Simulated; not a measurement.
# Cu, a composed functional: a self-consistent calculation at fixed positions

Program: an electronic-structure code (development build), plane waves with its own PAW datasets. The cell is a known structure type with other elements put in, at an estimated volume. It was generated, and needn't be a real material.

## Input

Lengths are in Å, energies in eV and positions fractional. Keys for the starting density, mixing and convergence are left out.

```yaml
crystal:
  lattice:
    - [-1.846572, 1.846572, 1.846572]
    - [1.846572, -1.846572, 1.846572]
    - [1.846572, 1.846572, -1.846572]
  atoms:
    - { symbol: Cu, position: [0.0, 0.0, 0.0], spin: 1.0 }
kpoints:
  mp_grid: { grid: [4, 4, 4], shift: [0, 0, 0] }
magnetization:
  spin_polarized: true
scf:
  occupations: { method: fermi_dirac }
hamiltonian:
  pseudopotentials: { kind: paw }
  xc:
    exchange: pbe
    correlation: pbe
    exx: { coeff: 0.154, omega: 0.323 }
basis:
  ecutwfc: 420
```

## Result

The hybrid ran on the mesh above. Its free energy and density were then corrected to a 7×7×7 mesh, by adding the change that a PBE run showed between the two meshes.

- Free energy: -6623.1885 eV per cell, -6623.1885 eV per atom (its zero depends on the PAW datasets)
- Valence electrons: 19
- k-points at the start of the run: 8
- Spin: collinear
- Total spin moment of the cell: about 0.2 μB

Electrons near each atom are the smooth valence density's integral over a sphere (radii in Å: Cu 1.40). The spheres may overlap, only waves up to 11 Å⁻¹ are summed, and the values aren't ionic charges. The spin moments are the program's own, from other spheres that don't overlap.

| Atom | Electrons | Spin moment, μB |
|---|---|---|
| Cu 1 | 17.90 | 0.14 |

Long-wave Fourier components of the smooth valence density, as its integral over the cell times exp(-iG·r), in electrons:

| h k l | d, Å | Re | Im |
|---|---|---|---|
| 0 0 1 | 2.611 | 13.6 | 0.00 |
| 0 1 0 | 2.611 | 13.6 | 0.00 |
| 0 1 -1 | 2.611 | 13.6 | 0.00 |
| 1 0 0 | 2.611 | 13.6 | 0.00 |
| 1 0 -1 | 2.611 | 13.6 | 0.00 |
| 1 -1 0 | 2.611 | 13.6 | 0.00 |
| 1 1 -1 | 1.847 | 10.8 | 0.00 |
| 1 -1 1 | 1.847 | 10.8 | 0.00 |
| 1 -1 -1 | 1.847 | 10.8 | 0.00 |
| 0 1 1 | 1.508 | 8.79 | 0.00 |
| 0 1 -2 | 1.508 | 8.79 | 0.00 |
| 0 2 -1 | 1.508 | 8.79 | 0.00 |
| 1 0 1 | 1.508 | 8.79 | 0.00 |
| 1 0 -2 | 1.508 | 8.79 | 0.00 |

This state isn't known to be the ground state.
